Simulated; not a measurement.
# YbC5O5, PBE: a self-consistent calculation at fixed positions

Program: an electronic-structure code (development build), plane waves with its own PAW datasets. The system is an isolated atom, molecule or cluster in a periodic box.

## Input

Lengths are in Å, energies in eV and positions fractional. Keys for the starting density, mixing and convergence are left out.

```yaml
crystal:
  lattice:
    - [18.368159, 0.0, 0.0]
    - [0.0, 19.53341, 0.0]
    - [0.0, 0.0, 17.893721]
  atoms:
    - { symbol: Yb, position: [0.486971218, 0.502939543, 0.459636122], spin: 1 }
    - { symbol: C, position: [0.621224467, 0.496585718, 0.403625125] }
    - { symbol: O, position: [0.677980874, 0.49054913, 0.375531248] }
    - { symbol: C, position: [0.368706901, 0.508891961, 0.368558514] }
    - { symbol: O, position: [0.322019126, 0.516780118, 0.330557214] }
    - { symbol: C, position: [0.467863996, 0.494136563, 0.600876929] }
    - { symbol: O, position: [0.459380064, 0.498416896, 0.669442786] }
    - { symbol: C, position: [0.500070846, 0.641630685, 0.4593205] }
    - { symbol: O, position: [0.494666008, 0.697190679, 0.46093242] }
    - { symbol: C, position: [0.478449194, 0.366466387, 0.457698715] }
    - { symbol: O, position: [0.472000305, 0.302809321, 0.453530761] }
kpoints:
  mp_grid: { grid: [1, 1, 1], shift: [0.0, 0.0, 0.0] }
magnetization:
  spin_polarized: true
scf:
  occupations: { method: fermi_dirac }
hamiltonian:
  pseudopotentials: { kind: paw }
  xc: pbe
basis:
  ecutwfc: 420
```

## Result

- Free energy: -17877.8392 eV per cell, -1625.2581 eV per atom (its zero depends on the PAW datasets)
- Energy extrapolated to zero smearing: -17877.7056 eV per cell
- Valence electrons: 74
- k-points at the start of the run: 1
- Spin: collinear
- Total spin moment of the cell: about 1.6 μB

Electrons near each atom are the smooth valence density's integral over a sphere (radii in Å: Yb 1.40, C 1.06, O 0.95). The spheres may overlap, only waves up to 11 Å⁻¹ are summed, and the values aren't ionic charges. The spin moments are the program's own, from other spheres that don't overlap.

| Atom | Electrons | Spin moment, μB |
|---|---|---|
| Yb 1 | 21.98 | 0.06 |
| C 2 | 4.63 | 0.03 |
| O 3 | 5.93 | 0.03 |
| C 4 | 4.94 | 0.02 |
| O 5 | 6.04 | 0.02 |
| C 6 | 4.28 | 0.06 |
| O 7 | 5.79 | 0.06 |
| C 8 | 5.03 | 0.01 |
| O 9 | 6.08 | 0.02 |
| C 10 | 4.20 | 0.05 |
| O 11 | 5.78 | 0.06 |

Long-wave Fourier components of the smooth valence density, as its integral over the cell times exp(-iG·r), in electrons:

| h k l | d, Å | Re | Im |
|---|---|---|---|
| 0 1 0 | 19.533 | -62.2 | 0.62 |
| 1 0 0 | 18.368 | -63.5 | -6.15 |
| 0 0 1 | 17.894 | -60.9 | -18.0 |
| 1 1 0 | 13.381 | 51.9 | 4.50 |
| 1 -1 0 | 13.381 | 52.2 | 5.58 |
| 0 1 1 | 13.194 | 50.2 | 14.4 |
| 0 1 -1 | 13.194 | 49.5 | -15.4 |
| 1 0 1 | 12.817 | 53.5 | 14.5 |
| 1 0 -1 | 12.817 | 54.7 | -7.74 |
| 1 1 1 | 10.716 | -42.7 | -10.6 |
| 1 1 -1 | 10.716 | -42.9 | 6.90 |
| 1 -1 1 | 10.716 | -43.3 | -10.5 |
| 1 -1 -1 | 10.716 | -44.3 | 4.75 |
| 0 2 0 | 9.767 | 40.9 | -1.06 |

This state isn't known to be the ground state.
